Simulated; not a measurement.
# SBeO4, r2SCAN: a self-consistent calculation at fixed positions

Program: an electronic-structure code (development build), plane waves with its own PAW datasets. The cell is strained, with displaced atoms. It was generated, and needn't be a real material.

## Input

Lengths are in Å, energies in eV and positions fractional. Keys for the starting density, mixing and convergence are left out.

```yaml
crystal:
  lattice:
    - [0.000346, 4.520223, -0.00065]
    - [4.515467, 0.000346, 0.001518]
    - [2.25674, 2.260784, -3.46942]
  atoms:
    - { symbol: S, position: [0.00163, 0.994135, 0.007325] }
    - { symbol: Be, position: [0.751649, 0.254216, 0.493091] }
    - { symbol: O, position: [0.363375, 0.008814, 0.744856] }
    - { symbol: O, position: [0.005329, 0.1136, 0.255418] }
    - { symbol: O, position: [0.898893, 0.261958, 0.742828] }
    - { symbol: O, position: [0.745004, 0.647637, 0.251028] }
kpoints:
  mp_grid: { grid: [5, 5, 5], shift: [0.0, 0.0, 0.0] }
magnetization:
  spin_polarized: false
scf:
  occupations: { method: fermi_dirac }
  lower_state_search: "off"
hamiltonian:
  pseudopotentials: { kind: paw }
  xc: r2scan
basis:
  ecutwfc: 500
```

## Result

- Free energy: -3274.6882 eV per cell, -545.7814 eV per atom (its zero depends on the PAW datasets)
- Energy extrapolated to zero smearing: -3274.6882 eV per cell
- Valence electrons: 32
- k-points at the start of the run: 63
- Spin: not polarised

Electrons near each atom are the smooth valence density's integral over a sphere (radii in Å: S 1.32, Be 1.31, O 0.95). The spheres may overlap, only waves up to 11 Å⁻¹ are summed, and the values aren't ionic charges.

| Atom | Electrons |
|---|---|
| S 1 | 9.79 |
| Be 2 | 5.00 |
| O 3 | 6.05 |
| O 4 | 6.01 |
| O 5 | 5.97 |
| O 6 | 6.06 |

Long-wave Fourier components of the smooth valence density, as the integral over the cell of the density times exp(-iG·r), in electrons:

| h k l | d, Å | Re | Im |
|---|---|---|---|
| 1 0 1 | 3.788 | 8.44 | -5.03 |
| 1 0 0 | 3.787 | 8.67 | 4.73 |
| 0 1 0 | 3.786 | 8.44 | -5.21 |
| 0 1 1 | 3.784 | 8.76 | 4.86 |
| 0 0 1 | 3.470 | 1.52 | -0.12 |
| 1 1 1 | 3.195 | 3.00 | -0.18 |
| 1 -1 0 | 3.194 | 3.41 | 0.00 |
| 1 -1 1 | 2.351 | 1.86 | -10.9 |
| 1 1 0 | 2.351 | 0.67 | -10.6 |
| 1 1 2 | 2.350 | 2.02 | 10.7 |
| 1 -1 -1 | 2.349 | 1.19 | 10.5 |
| 2 0 1 | 2.260 | -6.08 | 0.21 |
| 0 2 1 | 2.258 | -5.64 | 0.69 |
| 1 0 2 | 2.059 | -2.79 | -2.46 |

This state isn't known to be the ground state.
